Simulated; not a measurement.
# IrAl, PBE: a self-consistent calculation at fixed positions

Program: an electronic-structure code (development build), plane waves with its own PAW datasets. The cell is a known structure type with other elements put in, at an estimated volume. It was generated, and needn't be a real material.

## Input

Lengths are in Å, energies in eV and positions fractional. Keys for the starting density, mixing and convergence are left out.

```yaml
crystal:
  lattice:
    - [3.021876, 0.0, 0.0]
    - [0.0, 3.021876, 0.0]
    - [0.0, 0.0, 3.021876]
  atoms:
    - { symbol: Ir, position: [0.5, 0.5, 0.5] }
    - { symbol: Al, position: [0.0, 0.0, 0.0] }
kpoints:
  mp_grid: { grid: [6, 6, 6], shift: [0.0, 0.0, 0.0] }
magnetization:
  spin_polarized: false
scf:
  occupations: { method: fermi_dirac, width: 0.0384 }
  lower_state_search: "off"
hamiltonian:
  pseudopotentials: { kind: paw }
  xc: pbe
basis:
  ecutwfc: 420
```

## Result

- Free energy: -12474.6178 eV per cell, -6237.3089 eV per atom (its zero depends on the PAW datasets)
- Energy extrapolated to zero smearing: -12474.6144 eV per cell
- Valence electrons: 20
- k-points at the start of the run: 20
- Spin: not polarised

Electrons near each atom are the smooth valence density's integral over a sphere (radii in Å: Ir 1.40, Al 1.40). The spheres may overlap, only waves up to 11 Å⁻¹ are summed, and the values aren't ionic charges.

| Atom | Electrons |
|---|---|
| Ir 1 | 16.18 |
| Al 2 | 2.64 |

Long-wave Fourier components of the smooth valence density, as its integral over the cell times exp(-iG·r), in electrons:

| h k l | d, Å | Re | Im |
|---|---|---|---|
| 0 0 1 | 3.022 | -9.51 | 0.00 |
| 0 1 0 | 3.022 | -9.51 | 0.00 |
| 1 0 0 | 3.022 | -9.51 | 0.00 |
| 0 1 1 | 2.137 | 6.26 | 0.00 |
| 0 1 -1 | 2.137 | 6.26 | 0.00 |
| 1 0 1 | 2.137 | 6.26 | 0.00 |
| 1 0 -1 | 2.137 | 6.26 | 0.00 |
| 1 1 0 | 2.137 | 6.26 | 0.00 |
| 1 -1 0 | 2.137 | 6.26 | 0.00 |
| 1 1 1 | 1.745 | -4.46 | 0.00 |
| 1 1 -1 | 1.745 | -4.46 | 0.00 |
| 1 -1 1 | 1.745 | -4.46 | 0.00 |
| 1 -1 -1 | 1.745 | -4.46 | 0.00 |
| 0 0 2 | 1.511 | 2.77 | 0.00 |

This state isn't known to be the ground state.
